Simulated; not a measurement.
# Dy4, PBE: a self-consistent calculation at fixed positions

Program: an electronic-structure code (development build), plane waves with its own PAW datasets. The cell is strained, with displaced atoms. It was generated, and needn't be a real material.

## Input

Lengths are in Å, energies in eV and positions fractional. Keys for the starting density, mixing and convergence are left out.

```yaml
crystal:
  lattice:
    - [5.461623, 3.209444, -0.022787]
    - [-1.791728, 3.159538, -0.03621]
    - [1.845505, 3.124817, 5.676781]
  atoms:
    - { symbol: Dy, position: [0.045752, 0.369741, 0.238887] }
    - { symbol: Dy, position: [0.56343, 0.853939, 0.24643] }
    - { symbol: Dy, position: [0.450982, 0.133718, 0.753212] }
    - { symbol: Dy, position: [0.934673, 0.624408, 0.785317] }
kpoints:
  mp_grid: { grid: [3, 5, 3], shift: [0.0, 0.0, 0.5] }
magnetization:
  spin_polarized: false
scf:
  occupations: { method: fermi_dirac }
  lower_state_search: "off"
hamiltonian:
  pseudopotentials: { kind: paw }
  xc: pbe
basis:
  ecutwfc: 420
```

## Result

- Free energy: -42407.4044 eV per cell, -10601.8511 eV per atom (its zero depends on the PAW datasets)
- Energy extrapolated to zero smearing: -42405.8994 eV per cell
- Valence electrons: 80
- k-points at the start of the run: 23
- Spin: not polarised

Electrons near each atom are the smooth valence density's integral over a sphere (radii in Å: Dy 1.40). The spheres may overlap, only waves up to 11 Å⁻¹ are summed, and the values aren't ionic charges.

| Atom | Electrons |
|---|---|
| Dy 1 | 17.90 |
| Dy 2 | 17.92 |
| Dy 3 | 17.90 |
| Dy 4 | 17.92 |

Long-wave Fourier components of the smooth valence density, as its integral over the cell times exp(-iG·r), in electrons:

| h k l | d, Å | Re | Im |
|---|---|---|---|
| 0 0 1 | 5.705 | 5.76 | -0.38 |
| 1 0 0 | 5.554 | 0.02 | 3.45 |
| 1 0 1 | 5.522 | 4.25 | -0.39 |
| 0 1 0 | 3.480 | -1.66 | 0.33 |
| 0 1 1 | 3.441 | -0.76 | 2.17 |
| 1 0 -1 | 3.271 | 2.80 | 2.21 |
| 1 0 2 | 3.251 | -1.13 | 1.32 |
| 1 1 1 | 3.171 | -28.3 | 0.02 |
| 2 0 1 | 3.167 | -30.2 | 0.84 |
| 1 -1 0 | 3.130 | -19.2 | 0.26 |
| 0 0 2 | 2.853 | -47.4 | 3.48 |
| 1 1 0 | 2.797 | -42.4 | -1.59 |
| 2 0 0 | 2.777 | 36.3 | 0.61 |
| 2 0 2 | 2.761 | -40.6 | 2.29 |

This state isn't known to be the ground state.
